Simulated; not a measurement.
# AuTa, PBE with spin-orbit coupling: a self-consistent calculation at fixed positions

Program: an electronic-structure code (development build), plane waves with its own PAW datasets. The cell is a known structure type with other elements put in, at an estimated volume. It was generated, and needn't be a real material.

## Input

Lengths are in Å, energies in eV and positions fractional. Keys for the starting density, mixing and convergence are left out.

```yaml
crystal:
  lattice:
    - [3.199728, 0.0, 0.0]
    - [0.0, 3.199728, 0.0]
    - [0.0, 0.0, 3.224057]
  atoms:
    - { symbol: Au, position: [0.0, 0.0, 0.0] }
    - { symbol: Ta, position: [0.5, 0.5, 0.5] }
kpoints:
  mp_grid: { grid: [6, 6, 6], shift: [0.5, 0.5, 0.5] }
magnetization:
  noncollinear: true
  spin_orbit: true
scf:
  occupations: { method: fermi_dirac }
hamiltonian:
  pseudopotentials: { kind: paw_fr }
  xc: pbe
basis:
  ecutwfc: 420
```

## Result

- Free energy: -23141.1522 eV per cell, -11570.5761 eV per atom (its zero depends on the PAW datasets)
- Energy extrapolated to zero smearing: -23141.1036 eV per cell
- Valence electrons: 32
- k-points at the start of the run: 18
- Spin: spinor wavefunctions, with every site's spin moment under 0.01 μB

Electrons near each atom are the smooth valence density's integral over a sphere (radii in Å: Au 1.40, Ta 1.40). The spheres may overlap, only waves up to 11 Å⁻¹ are summed, and the values aren't ionic charges.

| Atom | Electrons |
|---|---|
| Au 1 | 18.24 |
| Ta 2 | 11.24 |

Long-wave Fourier components of the smooth valence density, as its integral over the cell times exp(-iG·r), in electrons:

| h k l | d, Å | Re | Im |
|---|---|---|---|
| 0 0 1 | 3.224 | 5.31 | 0.00 |
| 0 1 0 | 3.200 | 5.30 | 0.00 |
| 1 0 0 | 3.200 | 5.30 | 0.00 |
| 0 1 1 | 2.271 | 12.8 | 0.00 |
| 0 1 -1 | 2.271 | 12.8 | 0.00 |
| 1 0 1 | 2.271 | 12.8 | 0.00 |
| 1 0 -1 | 2.271 | 12.8 | 0.00 |
| 1 1 0 | 2.263 | 12.8 | 0.00 |
| 1 -1 0 | 2.263 | 12.8 | 0.00 |
| 1 1 1 | 1.852 | 3.13 | 0.00 |
| 1 1 -1 | 1.852 | 3.13 | 0.00 |
| 1 -1 1 | 1.852 | 3.13 | 0.00 |
| 1 -1 -1 | 1.852 | 3.13 | 0.00 |
| 0 0 2 | 1.612 | 6.59 | 0.00 |

This state isn't known to be the ground state.
